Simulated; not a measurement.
# Sb4S4As4, LDA: a self-consistent calculation at fixed positions

Program: an electronic-structure code (development build), plane waves with its own PAW datasets. The cell is a known structure type with other elements put in, at an estimated volume, with no exact symmetry. It was generated, and needn't be a real material.

## Input

Lengths are in Å, energies in eV and positions fractional. Keys for the starting density, mixing and convergence are left out.

```yaml
crystal:
  lattice:
    - [7.47852549, -0.0779656, -0.08213125]
    - [-0.09429752, 8.96834327, -0.11781579]
    - [-0.04106563, -0.04870579, 3.71052922]
  atoms:
    - { symbol: Sb, position: [0.134836, 0.139005, 0.297338] }
    - { symbol: Sb, position: [0.858585, 0.866404, 0.721594] }
    - { symbol: Sb, position: [0.647672, 0.371615, 0.223563] }
    - { symbol: Sb, position: [0.352112, 0.648285, 0.779588] }
    - { symbol: S, position: [0.789703, 0.028517, 0.26648] }
    - { symbol: S, position: [0.20247, 0.959444, 0.75267] }
    - { symbol: S, position: [0.29831, 0.450992, 0.222172] }
    - { symbol: S, position: [0.708685, 0.531091, 0.745679] }
    - { symbol: As, position: [0.468597, 0.824483, 0.254038] }
    - { symbol: As, position: [0.515043, 0.175751, 0.748974] }
    - { symbol: As, position: [0.97402, 0.679122, 0.248989] }
    - { symbol: As, position: [0.009172, 0.319085, 0.723539] }
kpoints:
  mp_grid: { grid: [3, 2, 5], shift: [0.5, 0.0, 0.0] }
magnetization:
  spin_polarized: false
scf:
  occupations: { method: methfessel_paxton, width: 0.2164 }
  lower_state_search: "off"
hamiltonian:
  pseudopotentials: { kind: paw }
  xc: lda
basis:
  ecutwfc: 420
```

## Result

- Free energy: -47910.2073 eV per cell, -3992.5173 eV per atom (its zero depends on the PAW datasets)
- Energy extrapolated to zero smearing: -47910.2038 eV per cell
- Valence electrons: 144
- k-points at the start of the run: 16
- Spin: not polarised

Electrons near each atom are the smooth valence density's integral over a sphere (radii in Å: Sb 1.40, S 1.32, As 1.40). The spheres may overlap, only waves up to 11 Å⁻¹ are summed, and the values aren't ionic charges.

| Atom | Electrons |
|---|---|
| Sb 1 | 13.24 |
| Sb 2 | 13.30 |
| Sb 3 | 13.27 |
| Sb 4 | 13.19 |
| S 5 | 5.41 |
| S 6 | 5.35 |
| S 7 | 5.28 |
| S 8 | 5.43 |
| As 9 | 13.99 |
| As 10 | 13.84 |
| As 11 | 13.90 |
| As 12 | 13.95 |

Long-wave Fourier components of the smooth valence density, as its integral over the cell times exp(-iG·r), in electrons:

| h k l | d, Å | Re | Im |
|---|---|---|---|
| 0 1 0 | 8.964 | 1.09 | 0.54 |
| 1 0 0 | 7.476 | 1.32 | 0.50 |
| 1 -1 0 | 5.803 | 1.13 | -0.97 |
| 1 1 0 | 5.682 | 3.78 | -2.48 |
| 0 2 0 | 4.482 | -22.8 | 1.80 |
| 1 -2 0 | 3.881 | 20.6 | 3.71 |
| 1 2 0 | 3.808 | -22.2 | 2.58 |
| 2 0 0 | 3.738 | 22.7 | 4.40 |
| 0 0 1 | 3.709 | -3.20 | 0.14 |
| 2 -1 0 | 3.477 | 39.1 | 2.45 |
| 0 1 -1 | 3.460 | -12.4 | 1.27 |
| 2 1 0 | 3.424 | -35.4 | -1.16 |
| 0 1 1 | 3.395 | 1.82 | 3.86 |
| 1 0 -1 | 3.353 | -6.72 | -0.16 |

This state isn't known to be the ground state.
